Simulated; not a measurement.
# SnMnF6, a composed functional: a self-consistent calculation at fixed positions

Program: an electronic-structure code (development build), plane waves with its own PAW datasets. The cell is strained, with displaced atoms. It was generated, and needn't be a real material.

## Input

Lengths are in Å, energies in eV and positions fractional. Keys for the starting density, mixing and convergence are left out.

```yaml
crystal:
  lattice:
    - [2.628798, 4.585148, 0.037549]
    - [-2.830343, 4.701511, -0.031907]
    - [0.127677, -3.092716, 4.958997]
  atoms:
    - { symbol: Sn, position: [0.003318, 0.996099, 0.996215] }
    - { symbol: Mn, position: [0.475203, 0.514996, 0.499444] }
    - { symbol: F, position: [0.43956, 0.78391, 0.258365] }
    - { symbol: F, position: [0.050394, 0.400835, 0.241802] }
    - { symbol: F, position: [0.792288, 0.028349, 0.248533] }
    - { symbol: F, position: [0.569352, 0.197966, 0.750667] }
    - { symbol: F, position: [0.962654, 0.570801, 0.754942] }
    - { symbol: F, position: [0.172316, 0.985149, 0.773056] }
kpoints:
  mp_grid: { grid: [4, 4, 4], shift: [0.0, 0.0, 0.5] }
magnetization:
  spin_polarized: false
scf:
  occupations: { method: fermi_dirac, width: 0.0254 }
  lower_state_search: "off"
hamiltonian:
  pseudopotentials: { kind: paw }
  xc: { exchange: { rpbe: 0.38, b88: 0.62 }, correlation: pbesol }
basis:
  ecutwfc: 420
```

## Result

- Free energy: -14824.5043 eV per cell, -1853.0630 eV per atom (its zero depends on the PAW datasets)
- Energy extrapolated to zero smearing: -14824.4727 eV per cell
- Valence electrons: 71
- k-points at the start of the run: 32
- Spin: not polarised

Electrons near each atom are the smooth valence density's integral over a sphere (radii in Å: Sn 1.40, Mn 1.40, F 0.96). The spheres may overlap, only waves up to 11 Å⁻¹ are summed, and the values aren't ionic charges.

| Atom | Electrons |
|---|---|
| Sn 1 | 12.42 |
| Mn 2 | 13.46 |
| F 3 | 6.62 |
| F 4 | 6.67 |
| F 5 | 6.63 |
| F 6 | 6.63 |
| F 7 | 6.63 |
| F 8 | 6.75 |

Long-wave Fourier components of the smooth valence density, as its integral over the cell times exp(-iG·r), in electrons:

| h k l | d, Å | Re | Im |
|---|---|---|---|
| 0 0 1 | 4.960 | -0.62 | 0.14 |
| 0 1 0 | 4.535 | 3.18 | 0.07 |
| 1 0 0 | 4.437 | 3.37 | -1.71 |
| 1 1 -1 | 4.427 | 2.90 | -1.47 |
| 0 1 -1 | 4.068 | 17.8 | -1.63 |
| 1 1 0 | 3.941 | 16.9 | 0.68 |
| 1 0 -1 | 3.884 | 19.0 | -0.82 |
| 1 0 1 | 2.928 | 21.5 | 2.39 |
| 0 1 1 | 2.909 | 21.7 | -0.74 |
| 1 1 -2 | 2.900 | 19.8 | -1.04 |
| 1 2 -1 | 2.742 | 3.55 | -1.83 |
| 1 -1 0 | 2.727 | 5.78 | 3.92 |
| 2 1 -1 | 2.642 | -0.68 | -0.58 |
| 0 1 -2 | 2.552 | -5.05 | 0.26 |

This state isn't known to be the ground state.
